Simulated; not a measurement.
# Sb2F12Na2, PBE: a self-consistent calculation at fixed positions

Program: an electronic-structure code (development build), plane waves with its own PAW datasets. The cell is disordered. It was generated, and needn't be a real material.

## Input

Lengths are in Å, energies in eV and positions fractional. Keys for the starting density, mixing and convergence are left out.

```yaml
crystal:
  lattice:
    - [7.437896, 0.126393, 0.872168]
    - [0.651769, 6.30514, 0.009121]
    - [1.458883, 0.197985, 6.372545]
  atoms:
    - { symbol: Sb, position: [0.167192, 0.198301, 0.569403] }
    - { symbol: Sb, position: [0.528153, 0.273644, 0.742822] }
    - { symbol: F, position: [0.214235, 0.812455, 0.761105] }
    - { symbol: F, position: [0.241253, 0.257289, 0.133388] }
    - { symbol: F, position: [0.838972, 0.126494, 0.036289] }
    - { symbol: F, position: [0.120213, 0.976744, 0.120801] }
    - { symbol: F, position: [0.955411, 0.719535, 0.971516] }
    - { symbol: F, position: [0.225845, 0.610812, 0.023029] }
    - { symbol: F, position: [0.400738, 0.863152, 0.930156] }
    - { symbol: F, position: [0.857317, 0.132386, 0.348555] }
    - { symbol: F, position: [0.84134, 0.008446, 0.745001] }
    - { symbol: F, position: [0.500791, 0.848918, 0.583876] }
    - { symbol: F, position: [0.830927, 0.396416, 0.834356] }
    - { symbol: F, position: [0.606354, 0.03424, 0.299699] }
    - { symbol: Na, position: [0.906789, 0.667576, 0.437934] }
    - { symbol: Na, position: [0.51836, 0.523263, 0.235857] }
kpoints:
  mp_grid: { grid: [3, 3, 3], shift: [0.0, 0.5, 0.5] }
magnetization:
  spin_polarized: false
scf:
  occupations: { method: fermi_dirac }
  lower_state_search: "off"
hamiltonian:
  pseudopotentials: { kind: paw }
  xc: pbe
basis:
  ecutwfc: 420
```

## Result

- Free energy: -25616.1995 eV per cell, -1601.0125 eV per atom (its zero depends on the PAW datasets)
- Energy extrapolated to zero smearing: -25615.8612 eV per cell
- Valence electrons: 132
- k-points at the start of the run: 14
- Spin: not polarised

Electrons near each atom are the smooth valence density's integral over a sphere (radii in Å: Sb 1.40, F 0.96, Na 1.40). The spheres may overlap, only waves up to 11 Å⁻¹ are summed, and the values aren't ionic charges.

| Atom | Electrons |
|---|---|
| Sb 1 | 12.45 |
| Sb 2 | 12.44 |
| F 3 | 6.43 |
| F 4 | 6.49 |
| F 5 | 6.38 |
| F 6 | 6.39 |
| F 7 | 6.41 |
| F 8 | 6.46 |
| F 9 | 6.44 |
| F 10 | 6.46 |
| F 11 | 6.49 |
| F 12 | 6.48 |
| F 13 | 6.53 |
| F 14 | 6.46 |
| Na 15 | 8.04 |
| Na 16 | 8.05 |

Long-wave Fourier components of the smooth valence density, as its integral over the cell times exp(-iG·r), in electrons:

| h k l | d, Å | Re | Im |
|---|---|---|---|
| 1 0 0 | 7.015 | 3.94 | -3.35 |
| 0 1 0 | 6.293 | 18.1 | -10.0 |
| 0 0 1 | 6.161 | 8.44 | 9.49 |
| 1 0 1 | 5.651 | 6.69 | -10.5 |
| 1 1 0 | 4.956 | 10.9 | 4.30 |
| 1 -1 0 | 4.453 | -1.09 | -1.50 |
| 0 1 1 | 4.437 | -2.80 | 10.4 |
| 1 1 1 | 4.432 | 21.5 | 8.62 |
| 0 1 -1 | 4.369 | -5.69 | 5.22 |
| 1 0 -1 | 4.015 | 2.37 | -4.06 |
| 1 -1 1 | 4.009 | 0.87 | -17.3 |
| 2 0 1 | 3.606 | -16.2 | 7.76 |
| 2 0 0 | 3.508 | 2.21 | 6.71 |
| 1 1 -1 | 3.466 | 16.5 | 4.26 |

This state isn't known to be the ground state.
